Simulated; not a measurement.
# Dy2Au4, PBE: a self-consistent calculation at fixed positions

Program: an electronic-structure code (development build), plane waves with its own PAW datasets. The cell matches entry 1510389 of the Crystallography Open Database, at 1.042 times its volume per atom.

## Input

Lengths are in Å, energies in eV and positions fractional. Keys for the starting density, mixing and convergence are left out.

```yaml
crystal:
  lattice:
    - [-1.86612937, 1.86612937, 4.53202847]
    - [1.86612937, -1.86612937, 4.53202847]
    - [3.73225874, 3.73225874, -9.06405694]
  atoms:
    - { symbol: Dy, position: [0.0, 0.0, 0.0] }
    - { symbol: Dy, position: [0.0, 0.0, 0.5] }
    - { symbol: Au, position: [0.33, 0.33, 0.0] }
    - { symbol: Au, position: [0.33, 0.33, 0.5] }
    - { symbol: Au, position: [0.67, 0.67, 0.0] }
    - { symbol: Au, position: [0.67, 0.67, 0.5] }
kpoints:
  mp_grid: { grid: [5, 5, 4], shift: [0.0, 0.0, 0.0] }
magnetization:
  spin_polarized: true
scf:
  occupations: { method: cold, width: 0.0238 }
hamiltonian:
  pseudopotentials: { kind: paw }
  xc: pbe
basis:
  ecutwfc: 420
```

## Result

- Free energy: -73812.7482 eV per cell, -12302.1247 eV per atom (its zero depends on the PAW datasets)
- Energy extrapolated to zero smearing: -73812.7484 eV per cell
- Valence electrons: 116
- k-points at the start of the run: 51 (the crystal's symmetry wasn't imposed)
- Spin: collinear
- Total spin moment of the cell: about 0.0 μB

Electrons near each atom are the smooth valence density's integral over a sphere (radii in Å: Dy 1.40, Au 1.40). The spheres may overlap, only waves up to 11 Å⁻¹ are summed, and the values aren't ionic charges. The spin moments are the program's own, from other spheres that don't overlap.

| Atom | Electrons | Spin moment, μB |
|---|---|---|
| Dy 1 | 17.85 | -4.65 |
| Dy 2 | 17.85 | 4.65 |
| Au 3 | 17.87 | 0.00 |
| Au 4 | 17.87 | 0.00 |
| Au 5 | 17.87 | 0.00 |
| Au 6 | 17.87 | 0.00 |

Long-wave Fourier components of the smooth valence density, as its integral over the cell times exp(-iG·r), in electrons:

| h k l | d, Å | Re | Im |
|---|---|---|---|
| 1 1 -2 | 4.532 | -1.00 | 0.00 |
| 0 1 0 | 3.451 | 2.30 | 0.00 |
| 0 1 -2 | 3.451 | 2.30 | 0.00 |
| 1 0 0 | 3.451 | 2.30 | 0.00 |
| 1 0 -2 | 3.451 | 2.30 | 0.00 |
| 0 0 2 | 2.639 | 64.0 | 0.00 |
| 1 -1 0 | 2.639 | 64.0 | 0.00 |
| 1 2 -4 | 2.348 | 56.2 | 0.00 |
| 1 2 -2 | 2.348 | 56.2 | 0.00 |
| 2 1 -4 | 2.348 | 56.2 | 0.00 |
| 2 1 -2 | 2.348 | 56.2 | 0.00 |
| 0 2 -2 | 2.281 | 1.67 | 0.00 |
| 1 1 0 | 2.281 | 1.67 | 0.00 |
| 1 1 -4 | 2.281 | 1.67 | 0.00 |

This state isn't known to be the ground state. An open f shell has many self-consistent states, and a run often ends in a higher one.
